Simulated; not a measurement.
# Ir3Sn3Ho3, PBE: a self-consistent calculation at fixed positions

Program: an electronic-structure code (development build), plane waves with its own PAW datasets. The cell is a known structure type with other elements put in, at an estimated volume. It was generated, and needn't be a real material.

## Input

Lengths are in Å, energies in eV and positions fractional. Keys for the starting density, mixing and convergence are left out.

```yaml
crystal:
  lattice:
    - [7.37196804, 0.0, 0.0]
    - [-3.68598402, 6.38431461, 0.0]
    - [0.0, 0.0, 3.78472131]
  atoms:
    - { symbol: Ir, position: [0.6667, 0.3333, 0.5], spin: 1.0 }
    - { symbol: Ir, position: [0.3333, 0.6667, 0.5], spin: 1.0 }
    - { symbol: Sn, position: [0.25849, 0.0, 0.5] }
    - { symbol: Sn, position: [0.74151, 0.74151, 0.5] }
    - { symbol: Sn, position: [0.0, 0.25849, 0.5] }
    - { symbol: Ir, position: [0.0, 0.0, 0.0], spin: 1.0 }
    - { symbol: Ho, position: [0.59265, 0.0, 0.0], spin: 4.0 }
    - { symbol: Ho, position: [0.40735, 0.40735, 0.0], spin: 4.0 }
    - { symbol: Ho, position: [0.0, 0.59265, 0.0], spin: 4.0 }
kpoints:
  mp_grid: { grid: [3, 3, 5], shift: [0.0, 0.0, 0.5] }
magnetization:
  spin_polarized: true
scf:
  occupations: { method: fermi_dirac }
hamiltonian:
  pseudopotentials: { kind: paw }
  xc: pbe
basis:
  ecutwfc: 420
```

## Result

- Free energy: -87842.8178 eV per cell, -9760.3131 eV per atom (its zero depends on the PAW datasets)
- Energy extrapolated to zero smearing: -87842.6485 eV per cell
- Valence electrons: 156
- k-points at the start of the run: 23 (the crystal's symmetry wasn't imposed)
- Spin: collinear
- Total spin moment of the cell: about 11.2 μB

Electrons near each atom are the smooth valence density's integral over a sphere (radii in Å: Ir 1.40, Sn 1.40, Ho 1.40). The spheres may overlap, only waves up to 11 Å⁻¹ are summed, and the values aren't ionic charges. The spin moments are the program's own, from other spheres that don't overlap.

| Atom | Electrons | Spin moment, μB |
|---|---|---|
| Ir 1 | 16.08 | 0.02 |
| Ir 2 | 16.08 | 0.04 |
| Sn 3 | 12.53 | -0.01 |
| Sn 4 | 12.53 | -0.01 |
| Sn 5 | 12.53 | -0.01 |
| Ir 6 | 16.24 | 0.00 |
| Ho 7 | 19.02 | 3.73 |
| Ho 8 | 19.02 | 3.73 |
| Ho 9 | 19.02 | 3.73 |

Long-wave Fourier components of the smooth valence density, as its integral over the cell times exp(-iG·r), in electrons:

| h k l | d, Å | Re | Im |
|---|---|---|---|
| 0 1 0 | 6.384 | -1.67 | 0.00 |
| 1 0 0 | 6.384 | -1.67 | 0.00 |
| 1 -1 0 | 6.384 | -1.68 | 0.00 |
| 0 0 1 | 3.785 | 5.25 | 0.00 |
| 1 1 0 | 3.686 | 5.66 | 10.9 |
| 1 -2 0 | 3.686 | 5.66 | 10.9 |
| 2 -1 0 | 3.686 | 5.66 | -10.9 |
| 0 1 1 | 3.256 | 4.31 | 0.00 |
| 0 1 -1 | 3.256 | 4.31 | 0.00 |
| 1 0 1 | 3.256 | 4.31 | 0.00 |
| 1 0 -1 | 3.256 | 4.31 | 0.00 |
| 1 -1 1 | 3.256 | 4.32 | 0.00 |
| 1 -1 -1 | 3.256 | 4.32 | 0.00 |
| 0 2 0 | 3.192 | 16.7 | 0.00 |

This state isn't known to be the ground state. An open f shell has many self-consistent states, and a run often ends in a higher one.
